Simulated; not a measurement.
# Pb2Bi2Br2O4, LDA: a self-consistent calculation at fixed positions

Program: an electronic-structure code (development build), plane waves with its own PAW datasets. The cell is a known structure type with other elements put in, at an estimated volume. It was generated, and needn't be a real material.

## Input

Lengths are in Å, energies in eV and positions fractional. Keys for the starting density, mixing and convergence are left out.

```yaml
crystal:
  lattice:
    - [-5.720316, 0.0, 0.0]
    - [0.0, -5.667454, 0.0]
    - [2.860158, 0.0, 6.315526]
  atoms:
    - { symbol: Pb, position: [0.385, 0.75, 0.77] }
    - { symbol: Pb, position: [0.615, 0.25, 0.23] }
    - { symbol: Bi, position: [0.09, 0.75, 0.18] }
    - { symbol: Bi, position: [0.91, 0.25, 0.82] }
    - { symbol: Br, position: [0.75, 0.75, 0.5] }
    - { symbol: Br, position: [0.25, 0.25, 0.5] }
    - { symbol: O, position: [0.75, 0.0, 0.0] }
    - { symbol: O, position: [0.25, 0.5, 0.0] }
    - { symbol: O, position: [0.25, 0.0, 0.0] }
    - { symbol: O, position: [0.75, 0.5, 0.0] }
kpoints:
  mp_grid: { grid: [4, 3, 3], shift: [0.5, 0.5, 0.5] }
magnetization:
  spin_polarized: false
scf:
  occupations: { method: fermi_dirac }
  lower_state_search: "off"
hamiltonian:
  pseudopotentials: { kind: paw }
  xc: lda
basis:
  ecutwfc: 420
```

## Result

- Free energy: -54986.6651 eV per cell, -5498.6665 eV per atom (its zero depends on the PAW datasets)
- Energy extrapolated to zero smearing: -54986.6651 eV per cell
- Valence electrons: 96
- k-points at the start of the run: 12
- Spin: not polarised

Electrons near each atom are the smooth valence density's integral over a sphere (radii in Å: Pb 1.40, Bi 1.40, Br 1.40, O 0.95). The spheres may overlap, only waves up to 11 Å⁻¹ are summed, and the values aren't ionic charges.

| Atom | Electrons |
|---|---|
| Pb 1 | 11.84 |
| Pb 2 | 11.84 |
| Bi 3 | 12.65 |
| Bi 4 | 12.65 |
| Br 5 | 6.04 |
| Br 6 | 6.04 |
| O 7 | 5.55 |
| O 8 | 5.55 |
| O 9 | 5.55 |
| O 10 | 5.55 |

Long-wave Fourier components of the smooth valence density, as the integral over the cell of the density times exp(-iG·r), in electrons:

| h k l | d, Å | Re | Im |
|---|---|---|---|
| 0 0 1 | 6.316 | 24.8 | 0.00 |
| 1 0 0 | 5.211 | 3.16 | 0.00 |
| 1 0 -1 | 5.211 | 3.16 | 0.00 |
| 0 1 1 | 4.218 | -0.71 | 0.00 |
| 0 1 -1 | 4.218 | 0.71 | 0.00 |
| 1 1 0 | 3.836 | 14.4 | 0.00 |
| 1 1 -1 | 3.836 | -14.4 | 0.00 |
| 1 -1 0 | 3.836 | -14.4 | 0.00 |
| 1 -1 -1 | 3.836 | 14.4 | 0.00 |
| 1 0 1 | 3.391 | 7.17 | 0.00 |
| 1 0 -2 | 3.391 | 7.17 | 0.00 |
| 0 0 2 | 3.158 | -0.97 | 0.00 |
| 1 1 1 | 2.910 | 32.3 | 0.00 |
| 1 1 -2 | 2.910 | -32.3 | 0.00 |

This state isn't known to be the ground state.
